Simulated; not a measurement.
# CCl2H, a composed functional: a self-consistent calculation at fixed positions

Program: an electronic-structure code (development build), plane waves with its own PAW datasets. The system is an isolated atom, molecule or cluster in a periodic box.

## Input

Lengths are in Å, energies in eV and positions fractional. Keys for the starting density, mixing and convergence are left out.

```yaml
crystal:
  lattice:
    - [9.606466, 0.0, 0.0]
    - [0.0, 8.746832, 0.0]
    - [0.0, 0.0, 10.578421]
  atoms:
    - { symbol: C, position: [0.550415824, 0.452575165, 0.465340385], spin: 1.0 }
    - { symbol: Cl, position: [0.497817703, 0.458480801, 0.628571716] }
    - { symbol: H, position: [0.60899591, 0.547424835, 0.45195246] }
    - { symbol: Cl, position: [0.39100409, 0.472877631, 0.371428284] }
kpoints:
  mp_grid: { grid: [1, 1, 1], shift: [0.0, 0.0, 0.0] }
magnetization:
  spin_polarized: true
scf:
  occupations: { method: methfessel_paxton, width: 0.1745 }
hamiltonian:
  pseudopotentials: { kind: paw }
  xc: { exchange: { rpbe: 0.24, rpw86: 0.76 }, correlation: lda }
basis:
  ecutwfc: 420
```

## Result

- Free energy: -2495.5654 eV per cell, -623.8914 eV per atom (its zero depends on the PAW datasets)
- Energy extrapolated to zero smearing: -2495.5654 eV per cell
- Valence electrons: 19
- k-points at the start of the run: 1
- Spin: collinear
- Total spin moment of the cell: about 1.0 μB

Electrons near each atom are the smooth valence density's integral over a sphere (radii in Å: C 1.06, Cl 1.28, H 0.66). The spheres may overlap, only waves up to 11 Å⁻¹ are summed, and the values aren't ionic charges. The spin moments are the program's own, from other spheres that don't overlap.

| Atom | Electrons | Spin moment, μB |
|---|---|---|
| C 1 | 3.97 | 0.13 |
| Cl 2 | 6.27 | 0.07 |
| H 3 | 0.98 | 0.01 |
| Cl 4 | 6.24 | 0.07 |

Long-wave Fourier components of the smooth valence density, as its integral over the cell times exp(-iG·r), in electrons:

| h k l | d, Å | Re | Im |
|---|---|---|---|
| 0 0 1 | 10.578 | -13.7 | -1.07 |
| 1 0 0 | 9.607 | -15.9 | -2.52 |
| 0 1 0 | 8.747 | -16.9 | -3.63 |
| 1 0 1 | 7.112 | 9.12 | 1.15 |
| 1 0 -1 | 7.112 | 13.9 | 1.24 |
| 0 1 1 | 6.741 | 12.5 | 3.65 |
| 0 1 -1 | 6.741 | 12.0 | 1.56 |
| 1 1 0 | 6.468 | 13.7 | 5.41 |
| 1 -1 0 | 6.468 | 14.6 | -0.86 |
| 1 1 1 | 5.518 | -8.23 | -2.98 |
| 1 1 -1 | 5.518 | -11.8 | -3.71 |
| 1 -1 1 | 5.518 | -8.03 | 0.75 |
| 1 -1 -1 | 5.518 | -13.0 | 1.61 |
| 0 0 2 | 5.289 | 3.09 | 1.77 |

This state isn't known to be the ground state.
